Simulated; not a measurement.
# Nd4K4Si4, a composed functional: a self-consistent calculation at fixed positions

Program: an electronic-structure code (development build), plane waves with its own PAW datasets. The cell is a known structure type with other elements put in, at an estimated volume. It was generated, and needn't be a real material.

## Input

Lengths are in Å, energies in eV and positions fractional. Keys for the starting density, mixing and convergence are left out.

```yaml
crystal:
  lattice:
    - [6.995405, 0.0, 0.0]
    - [0.0, 6.995405, 0.0]
    - [0.0, 0.0, 6.995405]
  atoms:
    - { symbol: Nd, position: [0.1325, 0.1325, 0.1325] }
    - { symbol: Nd, position: [0.3675, 0.8675, 0.6325] }
    - { symbol: Nd, position: [0.6325, 0.3675, 0.8675] }
    - { symbol: Nd, position: [0.8675, 0.6325, 0.3675] }
    - { symbol: K, position: [0.423, 0.423, 0.423] }
    - { symbol: K, position: [0.077, 0.577, 0.923] }
    - { symbol: K, position: [0.923, 0.077, 0.577] }
    - { symbol: K, position: [0.577, 0.923, 0.077] }
    - { symbol: Si, position: [0.839, 0.839, 0.839] }
    - { symbol: Si, position: [0.661, 0.161, 0.339] }
    - { symbol: Si, position: [0.339, 0.661, 0.161] }
    - { symbol: Si, position: [0.161, 0.339, 0.661] }
kpoints:
  mp_grid: { grid: [3, 3, 3], shift: [0.5, 0.5, 0.5] }
magnetization:
  spin_polarized: false
scf:
  occupations: { method: fermi_dirac }
  lower_state_search: standard
hamiltonian:
  pseudopotentials: { kind: paw }
  xc: { exchange: r2scan, correlation: pbesol }
basis:
  ecutwfc: 500
```

## Result

- Free energy: -38147.2295 eV per cell, -3178.9358 eV per atom (its zero depends on the PAW datasets)
- Energy extrapolated to zero smearing: -38146.4215 eV per cell
- Valence electrons: 108
- k-points at the start of the run: 4
- Spin: not polarised

Electrons near each atom are the smooth valence density's integral over a sphere (radii in Å: Nd 1.40, K 1.40, Si 1.40). The spheres may overlap, only waves up to 11 Å⁻¹ are summed, and the values aren't ionic charges.

| Atom | Electrons |
|---|---|
| Nd 1 | 11.42 |
| Nd 2 | 11.42 |
| Nd 3 | 11.42 |
| Nd 4 | 11.42 |
| K 5 | 8.22 |
| K 6 | 8.22 |
| K 7 | 8.22 |
| K 8 | 8.22 |
| Si 9 | 3.18 |
| Si 10 | 3.18 |
| Si 11 | 3.18 |
| Si 12 | 3.18 |

Long-wave Fourier components of the smooth valence density, as its integral over the cell times exp(-iG·r), in electrons:

| h k l | d, Å | Re | Im |
|---|---|---|---|
| 0 1 1 | 4.947 | 0.00 | -3.65 |
| 0 1 -1 | 4.947 | 0.00 | -3.65 |
| 1 0 1 | 4.947 | 0.00 | -3.65 |
| 1 0 -1 | 4.947 | 0.00 | 3.65 |
| 1 1 0 | 4.947 | 0.00 | -3.65 |
| 1 -1 0 | 4.947 | 0.00 | -3.65 |
| 1 1 1 | 4.039 | -5.17 | 11.5 |
| 1 1 -1 | 4.039 | -5.17 | -11.5 |
| 1 -1 1 | 4.039 | -5.17 | -11.5 |
| 1 -1 -1 | 4.039 | -5.17 | 11.5 |
| 0 0 2 | 3.498 | 7.01 | 0.00 |
| 0 2 0 | 3.498 | 7.01 | 0.00 |
| 2 0 0 | 3.498 | 7.01 | 0.00 |
| 0 1 2 | 3.128 | 0.00 | -31.3 |

This state isn't known to be the ground state.
